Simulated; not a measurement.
# Na2O4Rh2, a composed functional: a self-consistent calculation at fixed positions

Program: an electronic-structure code (development build), plane waves with its own PAW datasets. The cell is strained, with displaced atoms. It was generated, and needn't be a real material.

## Input

Lengths are in Å, energies in eV and positions fractional. Keys for the starting density, mixing and convergence are left out.

```yaml
crystal:
  lattice:
    - [4.631132, 2.686572, -0.01456]
    - [-1.52603, 2.655948, 0.045263]
    - [-0.058828, -1.717248, 5.201386]
  atoms:
    - { symbol: Na, position: [0.997522, 0.002521, 0.99726] }
    - { symbol: Na, position: [0.493532, 0.484641, 0.99215] }
    - { symbol: O, position: [0.110647, 0.341818, 0.698865] }
    - { symbol: O, position: [0.619651, 0.835588, 0.692563] }
    - { symbol: O, position: [0.379326, 0.15324, 0.293537] }
    - { symbol: O, position: [0.881466, 0.651579, 0.309733] }
    - { symbol: Rh, position: [0.252941, 0.748373, 0.501676] }
    - { symbol: Rh, position: [0.74556, 0.265241, 0.507358] }
kpoints:
  mp_grid: { grid: [2, 4, 2], shift: [0, 0, 0] }
magnetization:
  spin_polarized: false
scf:
  occupations: { method: fermi_dirac, width: 0.0157 }
hamiltonian:
  pseudopotentials: { kind: paw }
  xc: { exchange: pbe, correlation: pbe, exx: { coeff: 0.189 } }
basis:
  ecutwfc: 420
```

## Result

The hybrid ran on the mesh above. Its free energy and density were then corrected to a 4×6×4 mesh, by adding the change that a PBE run showed between the two meshes.

- Free energy: -18049.9939 eV per cell, -2256.2492 eV per atom (its zero depends on the PAW datasets)
- Valence electrons: 76
- k-points at the start of the run: 12
- Spin: not polarised

Electrons near each atom are the smooth valence density's integral over a sphere (radii in Å: Na 1.40, O 0.95, Rh 1.40). The spheres may overlap, only waves up to 11 Å⁻¹ are summed, and the values aren't ionic charges.

| Atom | Electrons |
|---|---|
| Na 1 | 8.49 |
| Na 2 | 8.48 |
| O 3 | 5.72 |
| O 4 | 5.77 |
| O 5 | 5.71 |
| O 6 | 5.72 |
| Rh 7 | 16.61 |
| Rh 8 | 16.78 |

Long-wave Fourier components of the smooth valence density, as the integral over the cell of the density times exp(-iG·r), in electrons:

| h k l | d, Å | Re | Im |
|---|---|---|---|
| 1 0 0 | 5.272 | -0.39 | -0.03 |
| 0 0 1 | 5.220 | -19.9 | 1.27 |
| 1 0 -1 | 4.081 | 1.08 | -0.75 |
| 1 0 1 | 3.424 | -0.42 | -0.62 |
| 0 1 0 | 2.962 | -1.26 | -0.64 |
| 0 1 -1 | 2.915 | 1.13 | -0.83 |
| 2 0 0 | 2.636 | -4.81 | 0.58 |
| 1 -1 0 | 2.628 | -3.77 | -1.08 |
| 1 1 -1 | 2.615 | -4.93 | 0.66 |
| 0 0 2 | 2.610 | 18.2 | -0.46 |
| 1 1 0 | 2.539 | 15.2 | -0.50 |
| 2 0 -1 | 2.537 | 15.2 | 0.67 |
| 1 0 -2 | 2.520 | -0.84 | -0.07 |
| 1 -1 1 | 2.492 | 14.8 | 0.68 |

This state isn't known to be the ground state.
